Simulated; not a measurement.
# N4S4Sr2C4, RPBE: a self-consistent calculation at fixed positions

Program: an electronic-structure code (development build), plane waves with its own PAW datasets. The cell matches entry 1532305 of the Crystallography Open Database, at 0.995 times its volume per atom.

## Input

Lengths are in Å, energies in eV and positions fractional. Keys for the starting density, mixing and convergence are left out.

```yaml
crystal:
  lattice:
    - [4.919429, 3.309071, 0.0]
    - [4.919429, -3.309071, 0.0]
    - [0.184218, 0.0, -8.180499]
  atoms:
    - { symbol: "N", position: [0.7204, 0.1626, 0.4471] }
    - { symbol: "N", position: [0.8374, 0.2796, 0.0529] }
    - { symbol: "N", position: [0.2796, 0.8374, 0.5529] }
    - { symbol: "N", position: [0.1626, 0.7204, 0.9471] }
    - { symbol: S, position: [0.2433, 0.3501, 0.3261] }
    - { symbol: S, position: [0.6499, 0.7567, 0.1739] }
    - { symbol: S, position: [0.7567, 0.6499, 0.6739] }
    - { symbol: S, position: [0.3501, 0.2433, 0.8261] }
    - { symbol: Sr, position: [0.098, 0.902, 0.25] }
    - { symbol: Sr, position: [0.902, 0.098, 0.75] }
    - { symbol: C, position: [0.5198, 0.2412, 0.3972] }
    - { symbol: C, position: [0.7588, 0.4802, 0.1028] }
    - { symbol: C, position: [0.4802, 0.7588, 0.6028] }
    - { symbol: C, position: [0.2412, 0.5198, 0.8972] }
kpoints:
  mp_grid: { grid: [4, 4, 3], shift: [0.0, 0.0, 0.0] }
magnetization:
  spin_polarized: false
scf:
  occupations: { method: fermi_dirac }
  lower_state_search: "off"
hamiltonian:
  pseudopotentials: { kind: paw }
  xc: rpbe
total_charge: 1
basis:
  ecutwfc: 420
```

## Result

- Free energy: -13285.3936 eV per cell, -948.9567 eV per atom (its zero depends on the PAW datasets)
- Energy extrapolated to zero smearing: -13285.2677 eV per cell
- Valence electrons: 79
- k-points at the start of the run: 17
- Spin: not polarised

Electrons near each atom are the smooth valence density's integral over a sphere (radii in Å: N 1.02, S 1.32, Sr 1.40, C 1.06). The spheres may overlap, only waves up to 11 Å⁻¹ are summed, and the values aren't ionic charges.

| Atom | Electrons |
|---|---|
| N 1 | 5.30 |
| N 2 | 5.30 |
| N 3 | 5.30 |
| N 4 | 5.30 |
| S 5 | 5.62 |
| S 6 | 5.62 |
| S 7 | 5.62 |
| S 8 | 5.62 |
| Sr 9 | 7.96 |
| Sr 10 | 7.96 |
| C 11 | 4.81 |
| C 12 | 4.81 |
| C 13 | 4.81 |
| C 14 | 4.81 |

Long-wave Fourier components of the smooth valence density, as its integral over the cell times exp(-iG·r), in electrons:

| h k l | d, Å | Re | Im |
|---|---|---|---|
| 0 1 0 | 5.491 | 3.95 | 0.00 |
| 1 0 0 | 5.491 | 3.95 | 0.00 |
| 1 1 0 | 4.918 | 13.3 | 0.00 |
| 0 1 1 | 4.586 | -8.29 | 0.00 |
| 1 0 1 | 4.586 | 8.29 | 0.00 |
| 0 1 -1 | 4.533 | -8.22 | 0.00 |
| 1 0 -1 | 4.533 | 8.22 | 0.00 |
| 0 0 2 | 4.090 | -4.94 | 0.00 |
| 1 -1 0 | 3.309 | -2.29 | 0.00 |
| 0 1 2 | 3.300 | 6.66 | 0.00 |
| 1 0 2 | 3.300 | 6.66 | 0.00 |
| 0 1 -2 | 3.261 | -17.7 | 0.00 |
| 1 0 -2 | 3.261 | -17.7 | 0.00 |
| 1 1 2 | 3.180 | -15.8 | 0.00 |

This state isn't known to be the ground state.
